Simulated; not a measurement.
# Bi2STe2, a composed functional: a self-consistent calculation at fixed positions

Program: an electronic-structure code (development build), plane waves with its own PAW datasets. The cell is a crystal's, with a point defect. It was generated, and needn't be a real material.

## Input

Lengths are in Å, energies in eV and positions fractional. Keys for the starting density, mixing and convergence are left out.

```yaml
crystal:
  lattice:
    - [0.018039, -2.114787, 3.703516]
    - [0.872707, -2.043444, -3.76698]
    - [10.370278, 0.044854, 0.076818]
  atoms:
    - { symbol: Bi, position: [0.631167, 0.201469, 0.188606] }
    - { symbol: S, position: [0.408651, 0.795715, 0.813709] }
    - { symbol: Te, position: [0.189422, 0.411441, 0.36024] }
    - { symbol: Te, position: [0.787361, 0.566887, 0.644835] }
    - { symbol: Bi, position: [0.996293, 0.022309, 0.003881] }
kpoints:
  mp_grid: { grid: [5, 5, 2], shift: [0.5, 0.0, 0.5] }
magnetization:
  spin_polarized: false
scf:
  occupations: { method: fermi_dirac, width: 0.0455 }
  lower_state_search: "off"
hamiltonian:
  pseudopotentials: { kind: paw }
  xc: { exchange: { b88: 0.8, slater: 0.2 }, correlation: lyp }
basis:
  ecutwfc: 420
```

## Result

- Free energy: -39464.5174 eV per cell, -7892.9035 eV per atom (its zero depends on the PAW datasets)
- Energy extrapolated to zero smearing: -39464.5082 eV per cell
- Valence electrons: 68
- k-points at the start of the run: 25
- Spin: not polarised

Electrons near each atom are the smooth valence density's integral over a sphere (radii in Å: Bi 1.40, S 1.32, Te 1.40). The spheres may overlap, only waves up to 11 Å⁻¹ are summed, and the values aren't ionic charges.

| Atom | Electrons |
|---|---|
| Bi 1 | 12.90 |
| S 2 | 4.96 |
| Te 3 | 14.06 |
| Te 4 | 13.84 |
| Bi 5 | 12.81 |

Long-wave Fourier components of the smooth valence density, as its integral over the cell times exp(-iG·r), in electrons:

| h k l | d, Å | Re | Im |
|---|---|---|---|
| 0 0 1 | 10.097 | 2.49 | -7.85 |
| 0 0 2 | 5.048 | -5.33 | -5.20 |
| 1 -1 0 | 3.738 | 2.13 | -0.23 |
| 0 1 1 | 3.713 | 3.51 | -5.20 |
| 0 1 0 | 3.649 | -5.99 | -8.42 |
| 1 -1 -1 | 3.629 | -8.26 | -4.83 |
| 1 0 0 | 3.625 | 6.75 | 5.71 |
| 1 0 1 | 3.559 | -6.13 | 4.04 |
| 1 -1 1 | 3.394 | 13.0 | 5.71 |
| 0 0 3 | 3.366 | 16.2 | 0.90 |
| 0 1 2 | 3.341 | 11.4 | 1.55 |
| 1 0 -1 | 3.281 | 9.20 | 0.07 |
| 0 1 -1 | 3.206 | 37.7 | 0.17 |
| 1 -1 -2 | 3.163 | 36.8 | -0.03 |

This state isn't known to be the ground state.
